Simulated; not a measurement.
# Au4Pb2P4, PBE: a self-consistent calculation at fixed positions

Program: an electronic-structure code (development build), plane waves with its own PAW datasets. The cell is strained, with displaced atoms. It was generated, and needn't be a real material.

## Input

Lengths are in Å, energies in eV and positions fractional. Keys for the starting density, mixing and convergence are left out.

```yaml
crystal:
  lattice:
    - [3.196284, -0.079468, -0.053195]
    - [1.737752, -5.511573, 0.073615]
    - [0.184391, 0.197727, -11.814813]
  atoms:
    - { symbol: Au, position: [0.1887, 0.548523, 0.751881] }
    - { symbol: Au, position: [0.768125, 0.457916, 0.258246] }
    - { symbol: Au, position: [0.024332, 0.008376, 0.999729] }
    - { symbol: Au, position: [0.034248, 0.976501, 0.503729] }
    - { symbol: Pb, position: [0.473593, 0.070695, 0.744629] }
    - { symbol: Pb, position: [0.492048, 0.979544, 0.241619] }
    - { symbol: P, position: [0.171217, 0.623568, 0.959245] }
    - { symbol: P, position: [0.77187, 0.410743, 0.454651] }
    - { symbol: P, position: [0.810507, 0.391537, 0.044945] }
    - { symbol: P, position: [0.162089, 0.625563, 0.549708] }
kpoints:
  mp_grid: { grid: [6, 4, 2], shift: [0.0, 0.0, 0.5] }
magnetization:
  spin_polarized: false
scf:
  occupations: { method: methfessel_paxton, width: 0.0323 }
  lower_state_search: "off"
hamiltonian:
  pseudopotentials: { kind: paw }
  xc: pbe
basis:
  ecutwfc: 420
```

## Result

- Free energy: -79432.0949 eV per cell, -7943.2095 eV per atom (its zero depends on the PAW datasets)
- Energy extrapolated to zero smearing: -79432.0948 eV per cell
- Valence electrons: 124
- k-points at the start of the run: 24
- Spin: not polarised

Electrons near each atom are the smooth valence density's integral over a sphere (radii in Å: Au 1.40, Pb 1.40, P 1.39). The spheres may overlap, only waves up to 11 Å⁻¹ are summed, and the values aren't ionic charges.

| Atom | Electrons |
|---|---|
| Au 1 | 17.94 |
| Au 2 | 17.92 |
| Au 3 | 18.26 |
| Au 4 | 18.18 |
| Pb 5 | 12.03 |
| Pb 6 | 11.98 |
| P 7 | 5.05 |
| P 8 | 4.87 |
| P 9 | 5.06 |
| P 10 | 5.50 |

Long-wave Fourier components of the smooth valence density, as its integral over the cell times exp(-iG·r), in electrons:

| h k l | d, Å | Re | Im |
|---|---|---|---|
| 0 0 1 | 11.804 | -0.40 | 0.50 |
| 0 0 2 | 5.902 | -10.2 | -0.94 |
| 0 1 0 | 5.464 | 11.3 | -0.30 |
| 0 1 -1 | 5.029 | 6.47 | -2.78 |
| 0 1 1 | 4.891 | -4.09 | -3.16 |
| 0 1 -2 | 4.084 | 30.6 | 8.22 |
| 0 1 2 | 3.939 | 30.8 | 0.33 |
| 0 0 3 | 3.935 | 1.55 | 0.83 |
| 0 1 -3 | 3.249 | -0.47 | -5.55 |
| 0 1 3 | 3.139 | -3.12 | -1.70 |
| 1 1 0 | 3.107 | 12.0 | -2.27 |
| 1 0 0 | 3.022 | 16.7 | -4.78 |
| 1 1 1 | 3.021 | -29.1 | -3.43 |
| 1 1 -1 | 2.988 | 27.6 | 1.24 |

This state isn't known to be the ground state.
